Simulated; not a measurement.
# CaMg2Bi2, PBE: a self-consistent calculation at fixed positions

Program: an electronic-structure code (development build), plane waves with its own PAW datasets. The cell is strained, with displaced atoms. It was generated, and needn't be a real material.

## Input

Lengths are in Å, energies in eV and positions fractional. Keys for the starting density, mixing and convergence are left out.

```yaml
crystal:
  lattice:
    - [4.586183, -0.001487, -0.001581]
    - [-2.29438, 3.971867, -0.00577]
    - [-0.002562, -0.012272, 7.442546]
  atoms:
    - { symbol: Ca, position: [0.968752, 0.984872, 2.6e-05] }
    - { symbol: Mg, position: [0.309488, 0.633047, 0.634672] }
    - { symbol: Mg, position: [0.670853, 0.347994, 0.389201] }
    - { symbol: Bi, position: [0.326474, 0.657691, 0.24426] }
    - { symbol: Bi, position: [0.681821, 0.327055, 0.769364] }
kpoints:
  mp_grid: { grid: [5, 5, 3], shift: [0.5, 0.0, 0.5] }
magnetization:
  spin_polarized: false
scf:
  occupations: { method: fermi_dirac }
  lower_state_search: "off"
hamiltonian:
  pseudopotentials: { kind: paw }
  xc: pbe
basis:
  ecutwfc: 420
```

## Result

- Free energy: -30459.9184 eV per cell, -6091.9837 eV per atom (its zero depends on the PAW datasets)
- Energy extrapolated to zero smearing: -30459.9180 eV per cell
- Valence electrons: 60
- k-points at the start of the run: 38
- Spin: not polarised

Electrons near each atom are the smooth valence density's integral over a sphere (radii in Å: Ca 1.40, Mg 1.40, Bi 1.40). The spheres may overlap, only waves up to 11 Å⁻¹ are summed, and the values aren't ionic charges.

| Atom | Electrons |
|---|---|
| Ca 1 | 8.47 |
| Mg 2 | 8.99 |
| Mg 3 | 8.98 |
| Bi 4 | 13.10 |
| Bi 5 | 13.15 |

Long-wave Fourier components of the smooth valence density, as its integral over the cell times exp(-iG·r), in electrons:

| h k l | d, Å | Re | Im |
|---|---|---|---|
| 0 0 1 | 7.442 | -2.29 | 0.87 |
| 1 -1 0 | 3.973 | -11.5 | 1.52 |
| 0 1 0 | 3.971 | -13.5 | -0.44 |
| 1 0 0 | 3.970 | -8.95 | 1.17 |
| 0 0 2 | 3.721 | -12.2 | 1.59 |
| 0 1 -1 | 3.508 | 4.49 | 1.10 |
| 1 0 -1 | 3.506 | 17.2 | 0.82 |
| 1 -1 1 | 3.506 | 16.2 | -0.74 |
| 1 -1 -1 | 3.503 | 4.21 | 2.25 |
| 1 0 1 | 3.500 | 3.04 | 2.24 |
| 0 1 1 | 3.499 | 20.0 | 0.69 |
| 0 1 -2 | 2.720 | -0.33 | -1.07 |
| 1 0 -2 | 2.718 | 24.9 | 4.00 |
| 1 -1 2 | 2.717 | 26.2 | -2.73 |

This state isn't known to be the ground state.
